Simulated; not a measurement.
# Ba3SiGaAl2, a composed functional: a self-consistent calculation at fixed positions

Program: an electronic-structure code (development build), plane waves with its own PAW datasets. The cell is a crystal's, with a point defect. It was generated, and needn't be a real material.

## Input

Lengths are in Å, energies in eV and positions fractional. Keys for the starting density, mixing and convergence are left out.

```yaml
crystal:
  lattice:
    - [-0.209135, 0.055837, 5.223496]
    - [4.26997, -0.015824, -0.173037]
    - [2.202722, 9.528426, -2.590736]
  atoms:
    - { symbol: Ba, position: [0.022836, 0.514232, 0.991964] }
    - { symbol: Si, position: [0.382273, 0.646497, 0.749296] }
    - { symbol: Ga, position: [0.627033, 0.365664, 0.27205] }
    - { symbol: Al, position: [0.433847, 0.092934, 0.854888] }
    - { symbol: Al, position: [0.5097, 0.998539, 0.115727] }
    - { symbol: Ba, position: [0.185182, 0.799477, 0.377466] }
    - { symbol: Ba, position: [0.824721, 0.183865, 0.638061] }
kpoints:
  mp_grid: { grid: [4, 4, 2], shift: [0.0, 0.5, 0.0] }
magnetization:
  spin_polarized: false
scf:
  occupations: { method: fermi_dirac, width: 0.0162 }
  lower_state_search: "off"
hamiltonian:
  pseudopotentials: { kind: paw }
  xc: { exchange: { slater: 0.64, rpbe: 0.36 }, correlation: pbesol }
basis:
  ecutwfc: 420
```

## Result

- Free energy: -22809.1300 eV per cell, -3258.4471 eV per atom (its zero depends on the PAW datasets)
- Energy extrapolated to zero smearing: -22809.1282 eV per cell
- Valence electrons: 53
- k-points at the start of the run: 16
- Spin: not polarised

Electrons near each atom are the smooth valence density's integral over a sphere (radii in Å: Ba 1.40, Si 1.40, Ga 1.40, Al 1.40). The spheres may overlap, only waves up to 11 Å⁻¹ are summed, and the values aren't ionic charges.

| Atom | Electrons |
|---|---|
| Ba 1 | 7.41 |
| Si 2 | 3.30 |
| Ga 3 | 12.01 |
| Al 4 | 2.29 |
| Al 5 | 2.07 |
| Ba 6 | 7.36 |
| Ba 7 | 7.39 |

Long-wave Fourier components of the smooth valence density, as its integral over the cell times exp(-iG·r), in electrons:

| h k l | d, Å | Re | Im |
|---|---|---|---|
| 0 0 1 | 9.562 | -1.36 | -7.43 |
| 1 0 0 | 5.054 | -1.27 | 4.61 |
| 1 0 -1 | 5.000 | -0.41 | -8.42 |
| 0 0 2 | 4.781 | -8.14 | 3.74 |
| 0 1 0 | 4.163 | -7.54 | -6.26 |
| 0 1 1 | 4.152 | -7.09 | 6.54 |
| 1 0 1 | 4.077 | 4.01 | 4.68 |
| 1 0 -2 | 3.992 | 5.66 | -5.77 |
| 0 1 -1 | 3.552 | -2.21 | -5.04 |
| 0 1 2 | 3.531 | -3.12 | 4.35 |
| 1 -1 -1 | 3.436 | 14.1 | 0.35 |
| 1 -1 0 | 3.253 | -11.3 | -7.99 |
| 1 -1 -2 | 3.214 | -11.4 | 8.24 |
| 0 0 3 | 3.188 | 12.6 | 6.75 |

This state isn't known to be the ground state.
